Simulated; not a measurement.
# O6Ba4Si2, r2SCAN: a self-consistent calculation at fixed positions

Program: an electronic-structure code (development build), plane waves with its own PAW datasets. The cell is a known structure type with other elements put in, then strained and with its atoms displaced. It was generated, and needn't be a real material.

## Input

Lengths are in Å, energies in eV and positions fractional. Keys for the starting density, mixing and convergence are left out.

```yaml
crystal:
  lattice:
    - [-0.049863, 6.540141, -0.035728]
    - [5.777646, -3.313325, 0.00571]
    - [0.012141, 0.03096, -5.849875]
  atoms:
    - { symbol: O, position: [0.457717, 0.270873, 0.537624] }
    - { symbol: O, position: [0.552219, 0.715035, 0.086803] }
    - { symbol: O, position: [0.176364, 0.708128, 0.540696] }
    - { symbol: O, position: [0.827678, 0.274008, 0.052962] }
    - { symbol: O, position: [0.092536, 0.013497, 0.131539] }
    - { symbol: O, position: [0.906529, 0.00066, 0.650071] }
    - { symbol: Ba, position: [0.484594, 0.319641, 0.006773] }
    - { symbol: Ba, position: [0.522902, 0.673921, 0.507139] }
    - { symbol: Ba, position: [0.154662, 0.679077, 0.995134] }
    - { symbol: Ba, position: [0.830796, 0.321769, 0.521101] }
    - { symbol: Si, position: [0.1504, 0.005644, 0.477855] }
    - { symbol: Si, position: [0.824398, 0.99603, 0.950067] }
kpoints:
  mp_grid: { grid: [3, 3, 3], shift: [0.0, 0.0, 0.0] }
magnetization:
  spin_polarized: false
scf:
  occupations: { method: fermi_dirac }
  lower_state_search: "off"
hamiltonian:
  pseudopotentials: { kind: paw }
  xc: r2scan
basis:
  ecutwfc: 500
```

## Result

- Free energy: -28554.1424 eV per cell, -2379.5119 eV per atom (its zero depends on the PAW datasets)
- Energy extrapolated to zero smearing: -28554.0678 eV per cell
- Valence electrons: 84
- k-points at the start of the run: 14
- Spin: not polarised

Electrons near each atom are the smooth valence density's integral over a sphere (radii in Å: O 0.95, Ba 1.40, Si 1.40). The spheres may overlap, only waves up to 11 Å⁻¹ are summed, and the values aren't ionic charges.

| Atom | Electrons |
|---|---|
| O 1 | 5.73 |
| O 2 | 5.69 |
| O 3 | 5.67 |
| O 4 | 5.70 |
| O 5 | 5.67 |
| O 6 | 5.80 |
| Ba 7 | 7.53 |
| Ba 8 | 7.56 |
| Ba 9 | 7.48 |
| Ba 10 | 7.58 |
| Si 11 | 3.67 |
| Si 12 | 3.90 |

Long-wave Fourier components of the smooth valence density, as its integral over the cell times exp(-iG·r), in electrons:

| h k l | d, Å | Re | Im |
|---|---|---|---|
| 0 0 1 | 5.850 | -0.36 | 0.05 |
| 0 1 0 | 5.752 | -0.17 | -0.78 |
| 1 -1 0 | 5.723 | 0.28 | 0.04 |
| 1 0 0 | 5.648 | -0.23 | 1.21 |
| 0 1 1 | 4.110 | 1.55 | 0.11 |
| 1 -1 1 | 4.106 | -0.53 | -0.69 |
| 0 1 -1 | 4.093 | 0.28 | -1.27 |
| 1 0 1 | 4.087 | -0.70 | 2.68 |
| 1 -1 -1 | 4.076 | 1.68 | 2.08 |
| 1 0 -1 | 4.040 | 3.09 | -1.04 |
| 1 -2 0 | 3.330 | 23.9 | -0.11 |
| 1 1 0 | 3.286 | 22.3 | 0.23 |
| 2 -1 0 | 3.270 | -20.3 | 1.02 |
| 0 0 2 | 2.925 | 26.2 | -20.1 |

This state isn't known to be the ground state.
